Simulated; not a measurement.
# I2CH10Sn2, r2SCAN: a self-consistent calculation at fixed positions

Program: an electronic-structure code (development build), plane waves with its own PAW datasets. The cell is a stack of two films. It was generated, and needn't be a real material.

## Input

Lengths are in Å, energies in eV and positions fractional. Keys for the starting density, mixing and convergence are left out.

```yaml
crystal:
  lattice:
    - [4.698632, 0.021495, -0.020464]
    - [1.916069, 7.340631, 0.154533]
    - [-0.040352, 0.197467, 9.033964]
  atoms:
    - { symbol: I, position: [0.427593, 0.385292, 0.213472] }
    - { symbol: I, position: [0.585416, 0.880777, 0.324611] }
    - { symbol: C, position: [0.363989, 0.100914, 0.165188] }
    - { symbol: H, position: [0.462523, 0.053642, 0.080945] }
    - { symbol: H, position: [0.12676, 0.09326, 0.170704] }
    - { symbol: Sn, position: [0.036581, 0.597897, 0.757559] }
    - { symbol: Sn, position: [0.92843, 0.095152, 0.491012] }
    - { symbol: H, position: [0.273556, 0.532907, 0.598266] }
    - { symbol: H, position: [0.224188, 0.648311, 0.924562] }
    - { symbol: H, position: [0.684055, 0.149079, 0.661862] }
    - { symbol: H, position: [0.236921, 0.040853, 0.875133] }
    - { symbol: H, position: [0.739686, 0.774322, 0.709506] }
    - { symbol: H, position: [0.909572, 0.423475, 0.824383] }
    - { symbol: H, position: [0.225611, 0.923474, 0.553899] }
    - { symbol: H, position: [0.046417, 0.26594, 0.430286] }
kpoints:
  mp_grid: { grid: [4, 3, 2], shift: [0.0, 0.5, 0.0] }
magnetization:
  spin_polarized: false
scf:
  occupations: { method: fermi_dirac }
  lower_state_search: "off"
hamiltonian:
  pseudopotentials: { kind: paw }
  xc: r2scan
basis:
  ecutwfc: 500
```

## Result

- Free energy: -27535.8321 eV per cell, -1835.7221 eV per atom (its zero depends on the PAW datasets)
- Energy extrapolated to zero smearing: -27535.7922 eV per cell
- Valence electrons: 76
- k-points at the start of the run: 14
- Spin: not polarised

Electrons near each atom are the smooth valence density's integral over a sphere (radii in Å: I 1.40, C 1.06, H 0.66, Sn 1.40). The spheres may overlap, only waves up to 11 Å⁻¹ are summed, and the values aren't ionic charges.

| Atom | Electrons |
|---|---|
| I 1 | 15.02 |
| I 2 | 15.11 |
| C 3 | 4.15 |
| H 4 | 1.10 |
| H 5 | 0.81 |
| Sn 6 | 12.47 |
| Sn 7 | 12.39 |
| H 8 | 0.61 |
| H 9 | 0.60 |
| H 10 | 0.56 |
| H 11 | 0.49 |
| H 12 | 0.66 |
| H 13 | 0.67 |
| H 14 | 0.66 |
| H 15 | 0.70 |

Long-wave Fourier components of the smooth valence density, as its integral over the cell times exp(-iG·r), in electrons:

| h k l | d, Å | Re | Im |
|---|---|---|---|
| 0 0 1 | 9.027 | -13.9 | -17.5 |
| 0 1 0 | 7.327 | 4.35 | -2.56 |
| 0 1 1 | 5.816 | -26.0 | -12.6 |
| 0 1 -1 | 5.570 | -4.64 | 11.5 |
| 1 0 0 | 4.540 | -4.08 | -1.61 |
| 0 0 2 | 4.513 | -20.7 | 3.41 |
| 1 1 0 | 4.399 | -7.86 | 13.4 |
| 1 0 -1 | 4.089 | -7.86 | -41.5 |
| 1 0 1 | 4.024 | -7.37 | 21.0 |
| 1 1 1 | 3.966 | -5.86 | 6.28 |
| 1 1 -1 | 3.943 | -5.68 | 3.23 |
| 0 1 2 | 3.921 | 6.68 | 0.01 |
| 0 1 -2 | 3.769 | 28.7 | -15.5 |
| 0 2 0 | 3.663 | 11.0 | 1.59 |

This state isn't known to be the ground state.
